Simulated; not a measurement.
# PrO3Ba, r2SCAN +U with spin-orbit coupling: a self-consistent calculation at fixed positions

Program: an electronic-structure code (development build), plane waves with its own PAW datasets. The cell is a known structure type with other elements put in, at an estimated volume. It was generated, and needn't be a real material.

## Input

Lengths are in Å, energies in eV and positions fractional. Keys for the starting density, mixing and convergence are left out.

```yaml
crystal:
  lattice:
    - [4.45373521, 0.0, 0.0]
    - [0.0, 4.45373521, 0.0]
    - [0.0, 0.0, 4.45373521]
  atoms:
    - { symbol: Pr, position: [0.0, 0.0, 0.0] }
    - { symbol: O, position: [0.5, 0.0, 0.0] }
    - { symbol: O, position: [0.0, 0.5, 0.0] }
    - { symbol: O, position: [0.0, 0.0, 0.5] }
    - { symbol: Ba, position: [0.5, 0.5, 0.5] }
kpoints:
  mp_grid: { grid: [4, 4, 4], shift: [0.0, 0.0, 0.0] }
magnetization:
  noncollinear: true
  spin_orbit: true
scf:
  occupations: { method: fermi_dirac, width: 0.0749 }
hamiltonian:
  pseudopotentials: { kind: paw_fr }
  xc: r2scan
  hubbard:
    projectors: all-electron-ortho-atomic
    sites: [{ species: Pr, l: f, u_eff: 4.74 }]
basis:
  ecutwfc: 500
```

## Result

- Free energy: -14595.0798 eV per cell, -2919.0160 eV per atom (its zero depends on the PAW datasets)
- Energy extrapolated to zero smearing: -14595.0632 eV per cell
- Valence electrons: 41
- k-points at the start of the run: 36 (the crystal's symmetry wasn't imposed)
- Spin: spinor wavefunctions, with every site's spin moment under 0.01 μB

Electrons near each atom are the smooth valence density's integral over a sphere (radii in Å: Pr 1.40, O 0.95, Ba 1.40). The spheres may overlap, only waves up to 11 Å⁻¹ are summed, and the values aren't ionic charges.

| Atom | Electrons |
|---|---|
| Pr 1 | 10.62 |
| O 2 | 5.67 |
| O 3 | 5.69 |
| O 4 | 5.67 |
| Ba 5 | 7.28 |

Eigenvalues of the Hubbard occupation matrices (spin and orbital together):

- Pr 1 4f: 0.01 0.01 0.02 0.02 0.02 0.02 0.03 0.03 0.07 0.07 0.08 0.08 0.69 0.69

Long-wave Fourier components of the smooth valence density, as the integral over the cell of the density times exp(-iG·r), in electrons:

| h k l | d, Å | Re | Im |
|---|---|---|---|
| 0 0 1 | 4.454 | 8.10 | 0.00 |
| 0 1 0 | 4.454 | 8.03 | 0.00 |
| 1 0 0 | 4.454 | 8.10 | 0.00 |
| 0 1 1 | 3.149 | 4.85 | 0.00 |
| 0 1 -1 | 3.149 | 4.85 | 0.00 |
| 1 0 1 | 3.149 | 4.89 | 0.00 |
| 1 0 -1 | 3.149 | 4.89 | 0.00 |
| 1 1 0 | 3.149 | 4.85 | 0.00 |
| 1 -1 0 | 3.149 | 4.85 | 0.00 |
| 1 1 1 | 2.571 | -10.4 | 0.00 |
| 1 1 -1 | 2.571 | -10.4 | 0.00 |
| 1 -1 1 | 2.571 | -10.4 | 0.00 |
| 1 -1 -1 | 2.571 | -10.4 | 0.00 |
| 0 0 2 | 2.227 | 15.2 | 0.00 |

This state isn't known to be the ground state. An open f shell has many self-consistent states, and a run often ends in a higher one.
